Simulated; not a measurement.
# As4B2Rb6, revPBE: a self-consistent calculation at fixed positions

Program: an electronic-structure code (development build), plane waves with its own PAW datasets. The cell is strained, with displaced atoms. It was generated, and needn't be a real material.

## Input

Lengths are in Å, energies in eV and positions fractional. Keys for the starting density, mixing and convergence are left out.

```yaml
crystal:
  lattice:
    - [4.836379, 4.35647, -0.099438]
    - [5.118075, -4.647984, 0.018932]
    - [3.609109, 0.009347, -9.148042]
  atoms:
    - { symbol: As, position: [0.093021, 0.673343, 0.641392] }
    - { symbol: As, position: [0.334441, 0.92021, 0.856572] }
    - { symbol: As, position: [0.901446, 0.354853, 0.352397] }
    - { symbol: As, position: [0.649451, 0.101472, 0.152183] }
    - { symbol: B, position: [0.220435, 0.776461, 0.742533] }
    - { symbol: B, position: [0.777653, 0.214363, 0.252042] }
    - { symbol: Rb, position: [0.154163, 0.868517, 0.251924] }
    - { symbol: Rb, position: [0.83953, 0.129782, 0.75483] }
    - { symbol: Rb, position: [0.342156, 0.251569, 0.517097] }
    - { symbol: Rb, position: [0.75998, 0.659467, 0.986131] }
    - { symbol: Rb, position: [0.635295, 0.758526, 0.488417] }
    - { symbol: Rb, position: [0.234412, 0.356893, 0.026982] }
kpoints:
  mp_grid: { grid: [3, 3, 2], shift: [0.5, 0.0, 0.5] }
magnetization:
  spin_polarized: false
scf:
  occupations: { method: cold, width: 0.0129 }
  lower_state_search: "off"
hamiltonian:
  pseudopotentials: { kind: paw }
  xc: revpbe
basis:
  ecutwfc: 420
```

## Result

- Free energy: -39390.9780 eV per cell, -3282.5815 eV per atom (its zero depends on the PAW datasets)
- Energy extrapolated to zero smearing: -39390.9780 eV per cell
- Valence electrons: 120
- k-points at the start of the run: 9
- Spin: not polarised

Electrons near each atom are the smooth valence density's integral over a sphere (radii in Å: As 1.40, B 1.15, Rb 1.40). The spheres may overlap, only waves up to 11 Å⁻¹ are summed, and the values aren't ionic charges.

| Atom | Electrons |
|---|---|
| As 1 | 14.39 |
| As 2 | 14.13 |
| As 3 | 14.21 |
| As 4 | 14.34 |
| B 5 | 2.96 |
| B 6 | 2.99 |
| Rb 7 | 7.47 |
| Rb 8 | 7.47 |
| Rb 9 | 7.48 |
| Rb 10 | 7.47 |
| Rb 11 | 7.48 |
| Rb 12 | 7.48 |

Long-wave Fourier components of the smooth valence density, as the integral over the cell of the density times exp(-iG·r), in electrons:

| h k l | d, Å | Re | Im |
|---|---|---|---|
| 0 0 1 | 9.116 | -0.58 | -1.21 |
| 0 1 0 | 6.658 | 11.3 | 0.23 |
| 1 0 0 | 6.233 | 8.92 | -0.81 |
| 0 1 1 | 6.166 | -10.3 | 1.01 |
| 1 0 1 | 5.955 | 9.69 | 0.74 |
| 1 1 1 | 4.922 | -2.79 | 1.13 |
| 0 1 -1 | 4.829 | 37.2 | -3.82 |
| 1 1 0 | 4.607 | -3.69 | 0.35 |
| 1 0 -1 | 4.596 | -34.0 | -0.70 |
| 0 0 2 | 4.558 | -5.81 | -0.86 |
| 1 -1 0 | 4.495 | -33.6 | -3.45 |
| 0 1 2 | 4.299 | -14.4 | 2.73 |
| 1 0 2 | 4.275 | -13.2 | -1.21 |
| 1 1 2 | 4.099 | 15.7 | -1.64 |

This state isn't known to be the ground state.
